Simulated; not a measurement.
# Ge2Lu2Au2, a composed functional: a self-consistent calculation at fixed positions

Program: an electronic-structure code (development build), plane waves with its own PAW datasets. The cell is a slab in vacuum. It was generated, and needn't be a real material.

## Input

Lengths are in Å, energies in eV and positions fractional. Keys for the starting density, mixing and convergence are left out.

```yaml
crystal:
  lattice:
    - [4.287528, 0.0, 0.0]
    - [-1.931009, -7.888253, 0.0]
    - [0.0, 0.0, 11.245564]
  atoms:
    - { symbol: Ge, position: [0.825926, 0.265521, 0.080397] }
    - { symbol: Ge, position: [0.529052, 0.696025, 0.117675] }
    - { symbol: Lu, position: [0.152591, 0.96126, 0.06191] }
    - { symbol: Lu, position: [0.326208, 0.340536, 0.228846] }
    - { symbol: Au, position: [0.922213, 0.558351, 0.184917] }
    - { symbol: Au, position: [0.696064, 0.028196, 0.231509] }
kpoints:
  mp_grid: { grid: [4, 3, 1], shift: [0.5, 0.0, 0.0] }
magnetization:
  spin_polarized: false
scf:
  occupations: { method: fermi_dirac }
  lower_state_search: "off"
hamiltonian:
  pseudopotentials: { kind: paw }
  xc: { exchange: { pbe: 0.57, rpbe: 0.43 }, correlation: lda }
basis:
  ecutwfc: 420
```

## Result

- Free energy: -64804.6834 eV per cell, -10800.7806 eV per atom (its zero depends on the PAW datasets)
- Energy extrapolated to zero smearing: -64804.6073 eV per cell
- Valence electrons: 116
- k-points at the start of the run: 6
- Spin: not polarised

Electrons near each atom are the smooth valence density's integral over a sphere (radii in Å: Ge 1.40, Lu 1.40, Au 1.40). The spheres may overlap, only waves up to 11 Å⁻¹ are summed, and the values aren't ionic charges.

| Atom | Electrons |
|---|---|
| Ge 1 | 13.04 |
| Ge 2 | 13.02 |
| Lu 3 | 22.75 |
| Lu 4 | 22.92 |
| Au 5 | 18.08 |
| Au 6 | 17.89 |

Long-wave Fourier components of the smooth valence density, as its integral over the cell times exp(-iG·r), in electrons:

| h k l | d, Å | Re | Im |
|---|---|---|---|
| 0 0 1 | 11.246 | 56.8 | -83.8 |
| 0 1 0 | 7.888 | 5.21 | -11.4 |
| 0 1 1 | 6.458 | -2.23 | 7.21 |
| 0 1 -1 | 6.458 | 21.9 | -2.84 |
| 0 0 2 | 5.623 | -25.1 | -59.9 |
| 0 1 2 | 4.579 | 22.4 | 14.6 |
| 0 1 -2 | 4.579 | 16.0 | 13.5 |
| 1 0 0 | 4.165 | 4.36 | -1.10 |
| 1 -1 0 | 4.108 | 5.30 | -1.01 |
| 0 2 0 | 3.944 | 13.3 | 7.54 |
| 1 0 1 | 3.905 | 12.1 | -0.20 |
| 1 0 -1 | 3.905 | 7.56 | -5.43 |
| 1 -1 1 | 3.859 | 5.37 | -13.7 |
| 1 -1 -1 | 3.859 | -5.79 | -3.38 |

This state isn't known to be the ground state.
